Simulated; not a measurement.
# Se2Cu3Cl2O6, PBE: a self-consistent calculation at fixed positions

Program: an electronic-structure code (development build), plane waves with its own PAW datasets. The cell is a slab in vacuum. It was generated, and needn't be a real material.

## Input

Lengths are in Å, energies in eV and positions fractional. Keys for the starting density, mixing and convergence are left out.

```yaml
crystal:
  lattice:
    - [5.564802, 0.0, 0.0]
    - [1.903291, 7.404429, 0.0]
    - [0.0, 0.0, 21.34649539]
  atoms:
    - { symbol: Se, position: [0.068574, 0.838939, 0.56579253] }
    - { symbol: Se, position: [0.191129, 0.266397, 0.40732706] }
    - { symbol: Cu, position: [0.259741, 0.11507, 0.60180817] }
    - { symbol: Cu, position: [0.542847, 0.872487, 0.46726523] }
    - { symbol: Cu, position: [0.719586, 0.239902, 0.50118036] }
    - { symbol: Cl, position: [0.353187, 0.651487, 0.43639379] }
    - { symbol: Cl, position: [0.905285, 0.439625, 0.53665047] }
    - { symbol: O, position: [0.300179, 0.929418, 0.5360868] }
    - { symbol: O, position: [0.513465, 0.249699, 0.57589187] }
    - { symbol: O, position: [0.960106, 0.17806, 0.43531388] }
    - { symbol: O, position: [0.748894, 0.849728, 0.39819183] }
    - { symbol: O, position: [0.449808, 0.166541, 0.45151105] }
    - { symbol: O, position: [0.823011, 0.941436, 0.51834442] }
kpoints:
  mp_grid: { grid: [4, 3, 1], shift: [0.5, 0.0, 0.0] }
magnetization:
  spin_polarized: false
scf:
  occupations: { method: fermi_dirac }
  lower_state_search: "off"
hamiltonian:
  pseudopotentials: { kind: paw }
  xc: pbe
efield:
  axis: 3
  dipole_correction: true
basis:
  ecutwfc: 420
```

## Result

- Free energy: -36363.3078 eV per cell, -2797.1775 eV per atom (its zero depends on the PAW datasets)
- Energy extrapolated to zero smearing: -36363.0824 eV per cell
- Valence electrons: 139
- k-points at the start of the run: 6
- Spin: not polarised

Electrons near each atom are the smooth valence density's integral over a sphere (radii in Å: Se 1.40, Cu 1.40, Cl 1.28, O 0.95). The spheres may overlap, only waves up to 11 Å⁻¹ are summed, and the values aren't ionic charges.

| Atom | Electrons |
|---|---|
| Se 1 | 15.84 |
| Se 2 | 15.81 |
| Cu 3 | 18.27 |
| Cu 4 | 18.81 |
| Cu 5 | 18.87 |
| Cl 6 | 6.10 |
| Cl 7 | 6.17 |
| O 8 | 5.72 |
| O 9 | 5.42 |
| O 10 | 5.67 |
| O 11 | 5.30 |
| O 12 | 5.67 |
| O 13 | 5.66 |

Long-wave Fourier components of the smooth valence density, as its integral over the cell times exp(-iG·r), in electrons:

| h k l | d, Å | Re | Im |
|---|---|---|---|
| 0 0 1 | 21.346 | -126 | 1.07 |
| 0 0 2 | 10.673 | 92.8 | -1.40 |
| 0 1 0 | 7.404 | 43.0 | -22.8 |
| 0 0 3 | 7.115 | -49.7 | 0.53 |
| 0 1 1 | 6.995 | -38.0 | 26.7 |
| 0 1 -1 | 6.995 | -39.5 | 12.2 |
| 0 1 2 | 6.084 | 27.2 | -22.0 |
| 0 1 -2 | 6.084 | 28.1 | 0.66 |
| 1 0 0 | 5.390 | -6.94 | -10.0 |
| 0 0 4 | 5.337 | 10.5 | 1.52 |
| 1 0 1 | 5.226 | 15.1 | 9.10 |
| 1 0 -1 | 5.226 | 0.11 | 0.81 |
| 0 1 3 | 5.130 | -14.9 | 10.7 |
| 0 1 -3 | 5.130 | -12.5 | -10.1 |

This state isn't known to be the ground state.
